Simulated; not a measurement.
# H4Ho2, r2SCAN: a self-consistent calculation at fixed positions

Program: an electronic-structure code (development build), plane waves with its own PAW datasets. The cell is a known structure type with other elements put in, at an estimated volume. It was generated, and needn't be a real material.

## Input

Lengths are in Å, energies in eV and positions fractional. Keys for the starting density, mixing and convergence are left out.

```yaml
crystal:
  lattice:
    - [0.0, 5.40740744, 5.40740744]
    - [2.70370372, 0.0, 2.70370372]
    - [2.70370372, 2.70370372, 0.0]
  atoms:
    - { symbol: H, position: [0.125, 0.25, 0.25] }
    - { symbol: H, position: [0.625, 0.25, 0.25] }
    - { symbol: H, position: [0.375, 0.75, 0.75] }
    - { symbol: H, position: [0.875, 0.75, 0.75] }
    - { symbol: Ho, position: [0.0, 0.0, 0.0], spin: 4.0 }
    - { symbol: Ho, position: [0.5, 0.0, 0.0], spin: -4.0 }
kpoints:
  mp_grid: { grid: [3, 6, 6], shift: [0.0, 0.0, 0.0] }
magnetization:
  spin_polarized: true
scf:
  occupations: { method: fermi_dirac }
hamiltonian:
  pseudopotentials: { kind: paw }
  xc: r2scan
basis:
  ecutwfc: 500
```

## Result

- Free energy: -22732.3614 eV per cell, -3788.7269 eV per atom (its zero depends on the PAW datasets)
- Energy extrapolated to zero smearing: -22732.2841 eV per cell
- Valence electrons: 46
- k-points at the start of the run: 56 (the crystal's symmetry wasn't imposed)
- Spin: collinear
- Total spin moment of the cell: about 0.0 μB

Electrons near each atom are the smooth valence density's integral over a sphere (radii in Å: H 0.66, Ho 1.40). The spheres may overlap, only waves up to 11 Å⁻¹ are summed, and the values aren't ionic charges. The spin moments are the program's own, from other spheres that don't overlap.

| Atom | Electrons | Spin moment, μB |
|---|---|---|
| H 1 | 0.68 | 0.00 |
| H 2 | 0.68 | 0.00 |
| H 3 | 0.68 | 0.00 |
| H 4 | 0.68 | 0.00 |
| Ho 5 | 18.75 | 3.68 |
| Ho 6 | 18.75 | -3.68 |

Long-wave Fourier components of the smooth valence density, as its integral over the cell times exp(-iG·r), in electrons:

| h k l | d, Å | Re | Im |
|---|---|---|---|
| 0 0 1 | 3.122 | 27.6 | 0.00 |
| 0 1 0 | 3.122 | 27.6 | 0.00 |
| 2 0 0 | 3.122 | 27.6 | 0.00 |
| 2 1 1 | 3.122 | 27.6 | 0.00 |
| 0 1 1 | 2.704 | 22.2 | 0.00 |
| 2 0 1 | 2.704 | 22.2 | 0.00 |
| 2 1 0 | 2.704 | 22.2 | 0.00 |
| 0 1 -1 | 1.912 | 19.6 | 0.00 |
| 2 0 -1 | 1.912 | 19.6 | 0.00 |
| 2 1 2 | 1.912 | 19.6 | 0.00 |
| 2 2 1 | 1.912 | 19.6 | 0.00 |
| 2 -1 0 | 1.912 | 19.6 | 0.00 |
| 4 1 1 | 1.912 | 19.6 | 0.00 |
| 0 1 2 | 1.630 | 14.0 | 0.00 |

This state isn't known to be the ground state. An open f shell has many self-consistent states, and a run often ends in a higher one.
